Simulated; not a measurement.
# Tm12C4, r2SCAN: a self-consistent calculation at fixed positions

Program: an electronic-structure code (development build), plane waves with its own PAW datasets. The cell is a known structure type with other elements put in, then strained and with its atoms displaced. It was generated, and needn't be a real material.

## Input

Lengths are in Å, energies in eV and positions fractional. Keys for the starting density, mixing and convergence are left out.

```yaml
crystal:
  lattice:
    - [6.638246, 0.050258, -0.041578]
    - [0.066736, 8.380995, -0.084701]
    - [-0.036927, -0.056652, 5.633226]
  atoms:
    - { symbol: Tm, position: [0.184857, 0.062758, 0.340277] }
    - { symbol: Tm, position: [0.319122, 0.938883, 0.839396] }
    - { symbol: Tm, position: [0.678366, 0.447337, 0.18549] }
    - { symbol: Tm, position: [0.812761, 0.562268, 0.660405] }
    - { symbol: Tm, position: [0.80773, 0.949765, 0.657406] }
    - { symbol: Tm, position: [0.680321, 0.069882, 0.171775] }
    - { symbol: Tm, position: [0.320953, 0.558412, 0.819298] }
    - { symbol: Tm, position: [0.203696, 0.444756, 0.358524] }
    - { symbol: Tm, position: [0.038138, 0.251955, 0.813326] }
    - { symbol: Tm, position: [0.447109, 0.746741, 0.333741] }
    - { symbol: Tm, position: [0.521956, 0.253503, 0.67276] }
    - { symbol: Tm, position: [0.958002, 0.743984, 0.139149] }
    - { symbol: C, position: [0.891394, 0.239146, 0.446374] }
    - { symbol: C, position: [0.583846, 0.74957, 0.947578] }
    - { symbol: C, position: [0.411304, 0.255423, 0.046547] }
    - { symbol: C, position: [0.122425, 0.752714, 0.545642] }
kpoints:
  mp_grid: { grid: [3, 2, 3], shift: [0.0, 0.0, 0.5] }
magnetization:
  spin_polarized: false
scf:
  occupations: { method: fermi_dirac }
  lower_state_search: standard
hamiltonian:
  pseudopotentials: { kind: paw }
  xc: r2scan
basis:
  ecutwfc: 500
```

## Result

- Free energy: -156067.6627 eV per cell, -9754.2289 eV per atom (its zero depends on the PAW datasets)
- Energy extrapolated to zero smearing: -156066.1060 eV per cell
- Valence electrons: 292
- k-points at the start of the run: 10
- Spin: not polarised

Electrons near each atom are the smooth valence density's integral over a sphere (radii in Å: Tm 1.40, C 1.06). The spheres may overlap, only waves up to 11 Å⁻¹ are summed, and the values aren't ionic charges.

| Atom | Electrons |
|---|---|
| Tm 1 | 21.06 |
| Tm 2 | 21.09 |
| Tm 3 | 21.06 |
| Tm 4 | 21.04 |
| Tm 5 | 21.04 |
| Tm 6 | 21.06 |
| Tm 7 | 21.12 |
| Tm 8 | 21.08 |
| Tm 9 | 21.14 |
| Tm 10 | 21.13 |
| Tm 11 | 21.18 |
| Tm 12 | 21.02 |
| C 13 | 3.63 |
| C 14 | 3.60 |
| C 15 | 3.64 |
| C 16 | 3.56 |

Long-wave Fourier components of the smooth valence density, as its integral over the cell times exp(-iG·r), in electrons:

| h k l | d, Å | Re | Im |
|---|---|---|---|
| 0 1 0 | 8.379 | -2.65 | -1.08 |
| 1 0 0 | 6.637 | -6.84 | -4.26 |
| 0 0 1 | 5.632 | -7.53 | 3.80 |
| 1 1 0 | 5.242 | 3.37 | 2.08 |
| 1 -1 0 | 5.164 | 1.80 | 0.48 |
| 0 1 -1 | 4.718 | -10.6 | 5.68 |
| 0 1 1 | 4.631 | 17.9 | 5.17 |
| 1 0 -1 | 4.321 | -6.18 | 0.43 |
| 1 0 1 | 4.268 | 0.08 | 6.77 |
| 0 2 0 | 4.189 | 22.1 | -6.86 |
| 1 1 -1 | 3.881 | 7.27 | 6.66 |
| 1 -1 1 | 3.811 | -15.4 | -6.47 |
| 1 -1 -1 | 3.801 | -6.84 | -9.76 |
| 1 1 1 | 3.795 | 5.46 | -4.39 |

This state isn't known to be the ground state.
